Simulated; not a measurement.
# Ge2Zr2S2, r2SCAN +U: a self-consistent calculation at fixed positions

Program: an electronic-structure code (development build), plane waves with its own PAW datasets. The cell is strained, with displaced atoms. It was generated, and needn't be a real material.

## Input

Lengths are in Å, energies in eV and positions fractional. Keys for the starting density, mixing and convergence are left out.

```yaml
crystal:
  lattice:
    - [3.600074, 0.028969, 0.004706]
    - [0.028969, 3.545337, -0.000965]
    - [0.010429, -0.002139, 7.848251]
  atoms:
    - { symbol: Ge, position: [0.030329, 0.95164, 0.972159] }
    - { symbol: Ge, position: [0.551298, 0.404903, 0.988175] }
    - { symbol: Zr, position: [0.008198, 0.551644, 0.252311] }
    - { symbol: Zr, position: [0.472637, 0.970714, 0.719469] }
    - { symbol: S, position: [0.035035, 0.459279, 0.623411] }
    - { symbol: S, position: [0.531401, 0.98166, 0.339546] }
kpoints:
  mp_grid: { grid: [5, 5, 3], shift: [0.0, 0.0, 0.5] }
magnetization:
  spin_polarized: false
scf:
  occupations: { method: fermi_dirac }
  lower_state_search: "off"
hamiltonian:
  pseudopotentials: { kind: paw }
  xc: r2scan
  hubbard:
    projectors: all-electron-ortho-atomic
    sites: [{ species: Zr, l: d, u_eff: 1.3 }]
basis:
  ecutwfc: 500
```

## Result

- Free energy: -18810.9346 eV per cell, -3135.1558 eV per atom (its zero depends on the PAW datasets)
- Energy extrapolated to zero smearing: -18810.9082 eV per cell
- Valence electrons: 64
- k-points at the start of the run: 38
- Spin: not polarised

Electrons near each atom are the smooth valence density's integral over a sphere (radii in Å: Ge 1.40, Zr 1.40, S 1.32). The spheres may overlap, only waves up to 11 Å⁻¹ are summed, and the values aren't ionic charges.

| Atom | Electrons |
|---|---|
| Ge 1 | 13.57 |
| Ge 2 | 13.50 |
| Zr 3 | 10.18 |
| Zr 4 | 10.23 |
| S 5 | 5.59 |
| S 6 | 5.62 |

Eigenvalues of the Hubbard occupation matrices (for one spin):

- Zr 3 4d: 0.24 0.25 0.28 0.35 0.38
- Zr 4 4d: 0.25 0.25 0.29 0.35 0.37

Long-wave Fourier components of the smooth valence density, as its integral over the cell times exp(-iG·r), in electrons:

| h k l | d, Å | Re | Im |
|---|---|---|---|
| 0 0 1 | 7.848 | 17.2 | 2.30 |
| 0 0 2 | 3.924 | 5.08 | 2.43 |
| 1 0 0 | 3.600 | 0.43 | -0.33 |
| 0 1 0 | 3.545 | 1.70 | 0.30 |
| 1 0 1 | 3.275 | 2.71 | -5.43 |
| 1 0 -1 | 3.269 | -1.09 | 8.80 |
| 0 1 -1 | 3.231 | -1.12 | -11.3 |
| 0 1 1 | 3.230 | 2.22 | 6.19 |
| 1 0 2 | 2.656 | -0.61 | 1.82 |
| 1 0 -2 | 2.649 | 1.42 | 2.37 |
| 0 1 -2 | 2.631 | 0.53 | -8.89 |
| 0 1 2 | 2.630 | -0.69 | -1.21 |
| 0 0 3 | 2.616 | 22.4 | 8.37 |
| 1 1 0 | 2.546 | 4.51 | 3.56 |

This state isn't known to be the ground state.
